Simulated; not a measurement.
# Mg4Pd4, PBEsol: a self-consistent calculation at fixed positions

Program: an electronic-structure code (development build), plane waves with its own PAW datasets. The cell is strained, with displaced atoms. It was generated, and needn't be a real material.

## Input

Lengths are in Å, energies in eV and positions fractional. Keys for the starting density, mixing and convergence are left out.

```yaml
crystal:
  lattice:
    - [6.144878, -0.008374, -0.001496]
    - [-0.008374, 6.17702, -0.005934]
    - [-0.000748, -0.002967, 3.085142]
  atoms:
    - { symbol: Mg, position: [0.016013, 0.991241, 0.062856] }
    - { symbol: Mg, position: [0.970086, 0.496215, 0.933702] }
    - { symbol: Mg, position: [0.51073, 0.024071, 0.998748] }
    - { symbol: Mg, position: [0.465236, 0.513629, 0.029436] }
    - { symbol: Pd, position: [0.238047, 0.228957, 0.516016] }
    - { symbol: Pd, position: [0.248582, 0.735923, 0.508441] }
    - { symbol: Pd, position: [0.741733, 0.220768, 0.537076] }
    - { symbol: Pd, position: [0.74692, 0.740233, 0.543086] }
kpoints:
  mp_grid: { grid: [3, 3, 6], shift: [0.5, 0.5, 0.0] }
magnetization:
  spin_polarized: false
scf:
  occupations: { method: fermi_dirac }
  lower_state_search: "off"
hamiltonian:
  pseudopotentials: { kind: paw }
  xc: pbesol
basis:
  ecutwfc: 420
```

## Result

- Free energy: -35279.3585 eV per cell, -4409.9198 eV per atom (its zero depends on the PAW datasets)
- Energy extrapolated to zero smearing: -35279.3229 eV per cell
- Valence electrons: 112
- k-points at the start of the run: 28
- Spin: not polarised

Electrons near each atom are the smooth valence density's integral over a sphere (radii in Å: Mg 1.40, Pd 1.40). The spheres may overlap, only waves up to 11 Å⁻¹ are summed, and the values aren't ionic charges.

| Atom | Electrons |
|---|---|
| Mg 1 | 9.48 |
| Mg 2 | 9.44 |
| Mg 3 | 9.54 |
| Mg 4 | 9.42 |
| Pd 5 | 17.45 |
| Pd 6 | 17.44 |
| Pd 7 | 17.46 |
| Pd 8 | 17.41 |

Long-wave Fourier components of the smooth valence density, as its integral over the cell times exp(-iG·r), in electrons:

| h k l | d, Å | Re | Im |
|---|---|---|---|
| 0 1 0 | 6.177 | 2.59 | 0.02 |
| 1 0 0 | 6.145 | 0.23 | -0.54 |
| 1 -1 0 | 4.362 | -0.20 | 0.77 |
| 1 1 0 | 4.351 | 0.19 | 1.42 |
| 0 2 0 | 3.088 | -17.8 | -13.3 |
| 0 0 1 | 3.085 | -19.2 | 6.67 |
| 2 0 0 | 3.072 | -19.9 | -0.39 |
| 1 -2 0 | 2.763 | -0.14 | -4.44 |
| 0 1 -1 | 2.762 | -2.03 | 3.33 |
| 0 1 1 | 2.758 | -1.22 | -4.14 |
| 1 0 -1 | 2.758 | 3.71 | -1.04 |
| 1 0 1 | 2.757 | -5.94 | 1.32 |
| 1 2 0 | 2.756 | 0.62 | 4.07 |
| 2 -1 0 | 2.754 | 1.50 | -7.42 |

This state isn't known to be the ground state.
